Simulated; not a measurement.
# Nd2Au2K2O6, PBE: a self-consistent calculation at fixed positions

Program: an electronic-structure code (development build), plane waves with its own PAW datasets. The cell is a known structure type with other elements put in, then strained and with its atoms displaced. It was generated, and needn't be a real material.

## Input

Lengths are in Å, energies in eV and positions fractional. Keys for the starting density, mixing and convergence are left out.

```yaml
crystal:
  lattice:
    - [-0.011758, 3.928223, 0.048674]
    - [7.022097, -1.983793, -0.229772]
    - [2.244874, -0.093548, -7.26872]
  atoms:
    - { symbol: Nd, position: [0.667239, 0.331222, 0.9039] }
    - { symbol: Nd, position: [0.31489, 0.704163, 0.072122] }
    - { symbol: Au, position: [0.978476, 0.031919, 0.226295] }
    - { symbol: Au, position: [0.97139, 0.987271, 0.759161] }
    - { symbol: K, position: [0.306847, 0.72908, 0.542492] }
    - { symbol: K, position: [0.675305, 0.312701, 0.417132] }
    - { symbol: O, position: [0.873508, 0.682816, 0.867483] }
    - { symbol: O, position: [0.146606, 0.313817, 0.134443] }
    - { symbol: O, position: [0.470701, 0.997602, 0.787628] }
    - { symbol: O, position: [0.475502, 0.986248, 0.218468] }
    - { symbol: O, position: [0.12404, 0.304064, 0.711131] }
    - { symbol: O, position: [0.875781, 0.704024, 0.268638] }
kpoints:
  mp_grid: { grid: [5, 3, 3], shift: [0.0, 0.0, 0.0] }
magnetization:
  spin_polarized: false
scf:
  occupations: { method: fermi_dirac }
  lower_state_search: "off"
hamiltonian:
  pseudopotentials: { kind: paw }
  xc: pbe
basis:
  ecutwfc: 420
```

## Result

- Free energy: -47440.8224 eV per cell, -3953.4019 eV per atom (its zero depends on the PAW datasets)
- Energy extrapolated to zero smearing: -47440.1802 eV per cell
- Valence electrons: 120
- k-points at the start of the run: 23
- Spin: not polarised

Electrons near each atom are the smooth valence density's integral over a sphere (radii in Å: Nd 1.40, Au 1.40, K 1.40, O 0.95). The spheres may overlap, only waves up to 11 Å⁻¹ are summed, and the values aren't ionic charges.

| Atom | Electrons |
|---|---|
| Nd 1 | 11.50 |
| Nd 2 | 11.58 |
| Au 3 | 18.42 |
| Au 4 | 18.27 |
| K 5 | 7.90 |
| K 6 | 7.88 |
| O 7 | 5.67 |
| O 8 | 5.70 |
| O 9 | 5.73 |
| O 10 | 5.72 |
| O 11 | 5.59 |
| O 12 | 5.60 |

Long-wave Fourier components of the smooth valence density, as its integral over the cell times exp(-iG·r), in electrons:

| h k l | d, Å | Re | Im |
|---|---|---|---|
| 0 0 1 | 7.198 | 17.7 | -0.36 |
| 0 1 0 | 6.643 | 23.9 | 0.15 |
| 0 1 1 | 5.928 | 3.02 | 0.43 |
| 0 1 -1 | 4.246 | -3.01 | 1.00 |
| 1 0 0 | 3.768 | 18.8 | 1.48 |
| 1 -1 0 | 3.764 | 5.54 | 0.94 |
| 0 1 2 | 3.705 | -29.2 | 0.11 |
| 0 0 2 | 3.599 | -29.4 | 0.09 |
| 1 -1 -1 | 3.505 | -2.47 | -1.17 |
| 0 2 1 | 3.473 | -8.81 | 1.20 |
| 1 0 1 | 3.436 | -0.27 | 0.40 |
| 0 2 0 | 3.322 | -0.05 | 3.08 |
| 1 0 -1 | 3.249 | 3.70 | -0.15 |
| 1 -1 1 | 3.189 | 5.92 | 0.67 |

This state isn't known to be the ground state.
